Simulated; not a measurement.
# TbMn2Si2, PBE: a self-consistent calculation at fixed positions

Program: an electronic-structure code (development build), plane waves with its own PAW datasets. The cell is a known structure type with other elements put in, at an estimated volume. It was generated, and needn't be a real material.

## Input

Lengths are in Å, energies in eV and positions fractional. Keys for the starting density, mixing and convergence are left out.

```yaml
crystal:
  lattice:
    - [0.0, 4.00251686, 0.0]
    - [4.00251686, 0.0, 0.0]
    - [2.00125793, 2.00125793, -4.87631208]
  atoms:
    - { symbol: Tb, position: [0.0, 0.0, 0.0] }
    - { symbol: Mn, position: [0.75, 0.25, 0.5] }
    - { symbol: Mn, position: [0.25, 0.75, 0.5] }
    - { symbol: Si, position: [0.383, 0.383, 0.234] }
    - { symbol: Si, position: [0.617, 0.617, 0.766] }
kpoints:
  mp_grid: { grid: [5, 5, 4], shift: [0.5, 0.5, 0.0] }
magnetization:
  spin_polarized: true
scf:
  occupations: { method: fermi_dirac }
hamiltonian:
  pseudopotentials: { kind: paw }
  xc: pbe
basis:
  ecutwfc: 420
```

## Result

- Free energy: -19015.9345 eV per cell, -3803.1869 eV per atom (its zero depends on the PAW datasets)
- Energy extrapolated to zero smearing: -19015.8183 eV per cell
- Valence electrons: 57
- k-points at the start of the run: 33
- Spin: collinear
- Total spin moment of the cell: about -2.4 μB

Electrons near each atom are the smooth valence density's integral over a sphere (radii in Å: Tb 1.40, Mn 1.40, Si 1.40). The spheres may overlap, only waves up to 11 Å⁻¹ are summed, and the values aren't ionic charges. The spin moments are the program's own, from other spheres that don't overlap.

| Atom | Electrons | Spin moment, μB |
|---|---|---|
| Tb 1 | 16.79 | -5.97 |
| Mn 2 | 14.78 | 1.77 |
| Mn 3 | 14.78 | 1.77 |
| Si 4 | 3.88 | -0.05 |
| Si 5 | 3.88 | -0.05 |

Long-wave Fourier components of the smooth valence density, as its integral over the cell times exp(-iG·r), in electrons:

| h k l | d, Å | Re | Im |
|---|---|---|---|
| 0 0 1 | 4.876 | -10.1 | 0.00 |
| 0 1 0 | 3.703 | 10.7 | 0.00 |
| 0 1 1 | 3.703 | 10.7 | 0.00 |
| 1 0 0 | 3.703 | 10.7 | 0.00 |
| 1 0 1 | 3.703 | 10.7 | 0.00 |
| 1 1 1 | 2.830 | -7.26 | 0.00 |
| 1 -1 0 | 2.830 | -7.26 | 0.00 |
| 0 1 2 | 2.523 | 10.6 | 0.00 |
| 0 1 -1 | 2.523 | 10.6 | 0.00 |
| 1 0 2 | 2.523 | 10.6 | 0.00 |
| 1 0 -1 | 2.523 | 10.6 | 0.00 |
| 1 1 2 | 2.448 | 27.6 | 0.00 |
| 1 -1 1 | 2.448 | 27.6 | 0.00 |
| 1 -1 -1 | 2.448 | 27.6 | 0.00 |

This state isn't known to be the ground state. An open f shell has many self-consistent states, and a run often ends in a higher one.
